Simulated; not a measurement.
# LaPb3, r2SCAN: a self-consistent calculation at fixed positions

Program: an electronic-structure code (development build), plane waves with its own PAW datasets. The cell is a known structure type with other elements put in, at an estimated volume. It was generated, and needn't be a real material.

## Input

Lengths are in Å, energies in eV and positions fractional. Keys for the starting density, mixing and convergence are left out.

```yaml
crystal:
  lattice:
    - [4.946411, 0.0, 0.0]
    - [0.0, 4.946411, 0.0]
    - [0.0, 0.0, 4.946411]
  atoms:
    - { symbol: La, position: [0.0, 0.0, 0.0] }
    - { symbol: Pb, position: [0.0, 0.5, 0.5] }
    - { symbol: Pb, position: [0.5, 0.0, 0.5] }
    - { symbol: Pb, position: [0.5, 0.5, 0.0] }
kpoints:
  mp_grid: { grid: [4, 4, 4], shift: [0.5, 0.5, 0.5] }
magnetization:
  spin_polarized: false
scf:
  occupations: { method: fermi_dirac }
  lower_state_search: "off"
hamiltonian:
  pseudopotentials: { kind: paw }
  xc: r2scan
basis:
  ecutwfc: 500
```

## Result

- Free energy: -42029.5552 eV per cell, -10507.3888 eV per atom (its zero depends on the PAW datasets)
- Energy extrapolated to zero smearing: -42029.5199 eV per cell
- Valence electrons: 53
- k-points at the start of the run: 4
- Spin: not polarised

Electrons near each atom are the smooth valence density's integral over a sphere (radii in Å: La 1.40, Pb 1.40). The spheres may overlap, only waves up to 11 Å⁻¹ are summed, and the values aren't ionic charges.

| Atom | Electrons |
|---|---|
| La 1 | 8.17 |
| Pb 2 | 12.05 |
| Pb 3 | 12.05 |
| Pb 4 | 12.05 |

Long-wave Fourier components of the smooth valence density, as its integral over the cell times exp(-iG·r), in electrons:

| h k l | d, Å | Re | Im |
|---|---|---|---|
| 0 0 1 | 4.946 | -3.64 | 0.00 |
| 0 1 0 | 4.946 | -3.64 | 0.00 |
| 1 0 0 | 4.946 | -3.64 | 0.00 |
| 0 1 1 | 3.498 | -3.75 | 0.00 |
| 0 1 -1 | 3.498 | -3.75 | 0.00 |
| 1 0 1 | 3.498 | -3.75 | 0.00 |
| 1 0 -1 | 3.498 | -3.75 | 0.00 |
| 1 1 0 | 3.498 | -3.75 | 0.00 |
| 1 -1 0 | 3.498 | -3.75 | 0.00 |
| 1 1 1 | 2.856 | 24.8 | 0.00 |
| 1 1 -1 | 2.856 | 24.8 | 0.00 |
| 1 -1 1 | 2.856 | 24.8 | 0.00 |
| 1 -1 -1 | 2.856 | 24.8 | 0.00 |
| 0 0 2 | 2.473 | 20.4 | 0.00 |

This state isn't known to be the ground state.
